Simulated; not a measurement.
# KTmS2, r2SCAN: a self-consistent calculation at fixed positions

Program: an electronic-structure code (development build), plane waves with its own PAW datasets. The cell is a known structure type with other elements put in, at an estimated volume. It was generated, and needn't be a real material.

## Input

Lengths are in Å, energies in eV and positions fractional. Keys for the starting density, mixing and convergence are left out.

```yaml
crystal:
  lattice:
    - [3.925153, 0.0, 0.0]
    - [-1.962577, 3.399283, 0.0]
    - [0.0, -2.266185, 7.203298]
  atoms:
    - { symbol: K, position: [0.0, 0.0, 0.0] }
    - { symbol: Tm, position: [0.5, 0.0, 0.5] }
    - { symbol: S, position: [0.23346, 0.46692, 0.70038] }
    - { symbol: S, position: [0.76654, 0.53308, 0.29962] }
kpoints:
  mp_grid: { grid: [5, 6, 3], shift: [0.0, 0.5, 0.0] }
magnetization:
  spin_polarized: false
scf:
  occupations: { method: gaussian, width: 0.0905 }
  lower_state_search: standard
hamiltonian:
  pseudopotentials: { kind: paw }
  xc: r2scan
basis:
  ecutwfc: 500
```

## Result

- Free energy: -16283.5751 eV per cell, -4070.8938 eV per atom (its zero depends on the PAW datasets)
- Energy extrapolated to zero smearing: -16283.5449 eV per cell
- Valence electrons: 44
- k-points at the start of the run: 45
- Spin: not polarised

Electrons near each atom are the smooth valence density's integral over a sphere (radii in Å: K 1.40, Tm 1.40, S 1.32). The spheres may overlap, only waves up to 11 Å⁻¹ are summed, and the values aren't ionic charges.

| Atom | Electrons |
|---|---|
| K 1 | 7.88 |
| Tm 2 | 20.87 |
| S 3 | 5.42 |
| S 4 | 5.42 |

Long-wave Fourier components of the smooth valence density, as its integral over the cell times exp(-iG·r), in electrons:

| h k l | d, Å | Re | Im |
|---|---|---|---|
| 0 0 1 | 7.203 | -16.5 | 0.00 |
| 0 0 2 | 3.602 | 17.3 | 0.00 |
| 1 0 0 | 3.358 | -10.4 | 0.00 |
| 0 1 -1 | 3.358 | -10.4 | 0.00 |
| 1 -1 0 | 3.358 | -10.4 | 0.00 |
| 0 1 0 | 3.243 | 15.8 | 0.00 |
| 1 0 -1 | 3.243 | 15.8 | 0.00 |
| 1 -1 1 | 3.243 | 15.8 | 0.00 |
| 0 1 -2 | 2.877 | 24.8 | 0.00 |
| 1 0 1 | 2.877 | 24.8 | 0.00 |
| 1 -1 -1 | 2.877 | 24.8 | 0.00 |
| 0 1 1 | 2.672 | -8.01 | 0.00 |
| 1 0 -2 | 2.672 | -8.01 | 0.00 |
| 1 -1 2 | 2.672 | -8.01 | 0.00 |

This state isn't known to be the ground state.
